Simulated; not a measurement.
# O4TbBi2I, a composed functional: a self-consistent calculation at fixed positions

Program: an electronic-structure code (development build), plane waves with its own PAW datasets. The cell is a slab in vacuum. It was generated, and needn't be a real material.

## Input

Lengths are in Å, energies in eV and positions fractional. Keys for the starting density, mixing and convergence are left out.

```yaml
crystal:
  lattice:
    - [3.951246, 0.0, 0.0]
    - [-0.427012, -9.649164, 0.0]
    - [0.0, 0.0, 16.048233]
  atoms:
    - { symbol: O, position: [0.590894, 0.861606, 0.054062] }
    - { symbol: O, position: [0.065882, 0.872749, 0.168873] }
    - { symbol: O, position: [0.512276, 0.168445, 0.061691] }
    - { symbol: O, position: [0.004057, 0.182386, 0.176707] }
    - { symbol: Tb, position: [0.048172, 0.005561, 0.054315] }
    - { symbol: Bi, position: [0.498983, 0.750686, 0.183511] }
    - { symbol: Bi, position: [0.482866, 0.249527, 0.173965] }
    - { symbol: I, position: [0.975291, 0.508629, 0.06781] }
kpoints:
  mp_grid: { grid: [5, 2, 1], shift: [0.0, 0.0, 0.0] }
magnetization:
  spin_polarized: true
scf:
  occupations: { method: fermi_dirac }
hamiltonian:
  pseudopotentials: { kind: paw }
  xc: { exchange: r2scan, correlation: pbe }
basis:
  ecutwfc: 500
```

## Result

- Free energy: -44576.4813 eV per cell, -5572.0602 eV per atom (its zero depends on the PAW datasets)
- Energy extrapolated to zero smearing: -44576.4778 eV per cell
- Valence electrons: 90
- k-points at the start of the run: 6
- Spin: collinear
- Total spin moment of the cell: about 6.0 μB

Electrons near each atom are the smooth valence density's integral over a sphere (radii in Å: O 0.95, Tb 1.40, Bi 1.40, I 1.40). The spheres may overlap, only waves up to 11 Å⁻¹ are summed, and the values aren't ionic charges. The spin moments are the program's own, from other spheres that don't overlap.

| Atom | Electrons | Spin moment, μB |
|---|---|---|
| O 1 | 5.61 | 0.01 |
| O 2 | 5.67 | -0.01 |
| O 3 | 5.73 | 0.01 |
| O 4 | 5.78 | -0.01 |
| Tb 5 | 16.62 | 5.87 |
| Bi 6 | 12.54 | 0.00 |
| Bi 7 | 13.06 | 0.00 |
| I 8 | 15.06 | 0.00 |

Long-wave Fourier components of the smooth valence density, as its integral over the cell times exp(-iG·r), in electrons:

| h k l | d, Å | Re | Im |
|---|---|---|---|
| 0 0 1 | 16.048 | 62.1 | -54.1 |
| 0 1 0 | 9.649 | 14.9 | -1.62 |
| 0 1 1 | 8.270 | 9.94 | -8.88 |
| 0 1 -1 | 8.270 | 12.4 | 6.29 |
| 0 0 2 | 8.024 | 9.32 | -61.2 |
| 0 1 2 | 6.170 | 1.92 | -8.89 |
| 0 1 -2 | 6.170 | 6.13 | 8.80 |
| 0 0 3 | 5.349 | -16.5 | -30.4 |
| 0 2 0 | 4.825 | -1.52 | -0.34 |
| 0 1 3 | 4.678 | -0.95 | -3.06 |
| 0 1 -3 | 4.678 | 2.28 | 6.52 |
| 0 2 1 | 4.620 | 11.4 | 13.2 |
| 0 2 -1 | 4.620 | 10.9 | -14.5 |
| 0 2 2 | 4.135 | 31.0 | 1.55 |

This state isn't known to be the ground state. An open f shell has many self-consistent states, and a run often ends in a higher one.
